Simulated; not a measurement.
# V2Cu2Li2O8, PBE +U: a self-consistent calculation at fixed positions

Program: an electronic-structure code (development build), plane waves with its own PAW datasets. The cell matches entry 1007051 of the Crystallography Open Database, at 1.021 times its volume per atom.

## Input

Lengths are in Å, energies in eV and positions fractional. Keys for the starting density, mixing and convergence are left out.

```yaml
crystal:
  lattice:
    - [-2.84542213, 2.92496507, 4.40506787]
    - [2.84542213, -2.92496507, 4.40506787]
    - [2.84542213, 2.92496507, -4.40506787]
  atoms:
    - { symbol: V, position: [0.637, 0.387, 0.25], spin: 2.0 }
    - { symbol: V, position: [0.363, 0.613, 0.75], spin: 2.0 }
    - { symbol: Cu, position: [0.0, 0.0, 0.0], spin: 1.0 }
    - { symbol: Cu, position: [0.5, 0.0, 0.5], spin: 1.0 }
    - { symbol: Li, position: [0.0, 0.0, 0.5] }
    - { symbol: Li, position: [0.0, 0.5, 0.0] }
    - { symbol: O, position: [0.285, 0.275, 0.01] }
    - { symbol: O, position: [0.765, 0.275, 0.49] }
    - { symbol: O, position: [0.715, 0.725, 0.99] }
    - { symbol: O, position: [0.235, 0.725, 0.51] }
    - { symbol: O, position: [0.25, 0.23, 0.48] }
    - { symbol: O, position: [0.25, 0.77, 0.02] }
    - { symbol: O, position: [0.75, 0.23, 0.98] }
    - { symbol: O, position: [0.75, 0.77, 0.52] }
kpoints:
  mp_grid: { grid: [4, 4, 5], shift: [0.0, 0.0, 0.0] }
magnetization:
  spin_polarized: true
scf:
  occupations: { method: tetrahedron }
hamiltonian:
  pseudopotentials: { kind: paw }
  xc: pbe
  hubbard:
    projectors: all-electron-ortho-atomic
    sites:
      - { species: Cu, l: d, u: 4.6, j: 0.66 }
      - { species: V, l: d, u: 4.68, j: 0.88 }
basis:
  ecutwfc: 420
```

## Result

- Free energy: -24019.8895 eV per cell, -1715.7064 eV per atom (its zero depends on the PAW datasets)
- Valence electrons: 118
- k-points at the start of the run: 42
- Spin: collinear
- Total spin moment of the cell: about 2.0 μB

Electrons near each atom are the smooth valence density's integral over a sphere (radii in Å: V 1.40, Cu 1.40, Li 1.40, O 0.95). The spheres may overlap, only waves up to 11 Å⁻¹ are summed, and the values aren't ionic charges. The spin moments are the program's own, from other spheres that don't overlap.

| Atom | Electrons | Spin moment, μB |
|---|---|---|
| V 1 | 14.01 | 0.03 |
| V 2 | 14.01 | 0.03 |
| Cu 3 | 18.93 | 0.65 |
| Cu 4 | 18.93 | 0.65 |
| Li 5 | 3.19 | 0.00 |
| Li 6 | 3.19 | 0.00 |
| O 7 | 5.68 | 0.01 |
| O 8 | 5.68 | 0.01 |
| O 9 | 5.68 | 0.01 |
| O 10 | 5.68 | 0.01 |
| O 11 | 5.72 | 0.12 |
| O 12 | 5.72 | 0.12 |
| O 13 | 5.72 | 0.12 |
| O 14 | 5.72 | 0.12 |

Long-wave Fourier components of the smooth valence density, as its integral over the cell times exp(-iG·r), in electrons:

| h k l | d, Å | Re | Im |
|---|---|---|---|
| 0 1 -1 | 4.873 | 10.3 | 0.00 |
| 1 0 0 | 4.873 | -10.3 | 0.00 |
| 0 1 0 | 4.780 | 17.1 | 0.00 |
| 1 0 -1 | 4.780 | 17.1 | 0.00 |
| 1 1 -1 | 4.405 | 32.2 | 0.00 |
| 0 2 -1 | 2.993 | -16.3 | 0.00 |
| 1 1 0 | 2.993 | 16.3 | 0.00 |
| 1 1 -2 | 2.993 | -16.3 | 0.00 |
| 2 0 -1 | 2.993 | 16.3 | 0.00 |
| 1 -1 1 | 2.925 | 8.90 | 0.00 |
| 1 -1 -1 | 2.845 | 40.7 | 0.00 |
| 1 2 -2 | 2.625 | 15.0 | 0.00 |
| 2 1 -1 | 2.625 | -15.0 | 0.00 |
| 1 2 -1 | 2.610 | 44.2 | 0.00 |

This state isn't known to be the ground state.
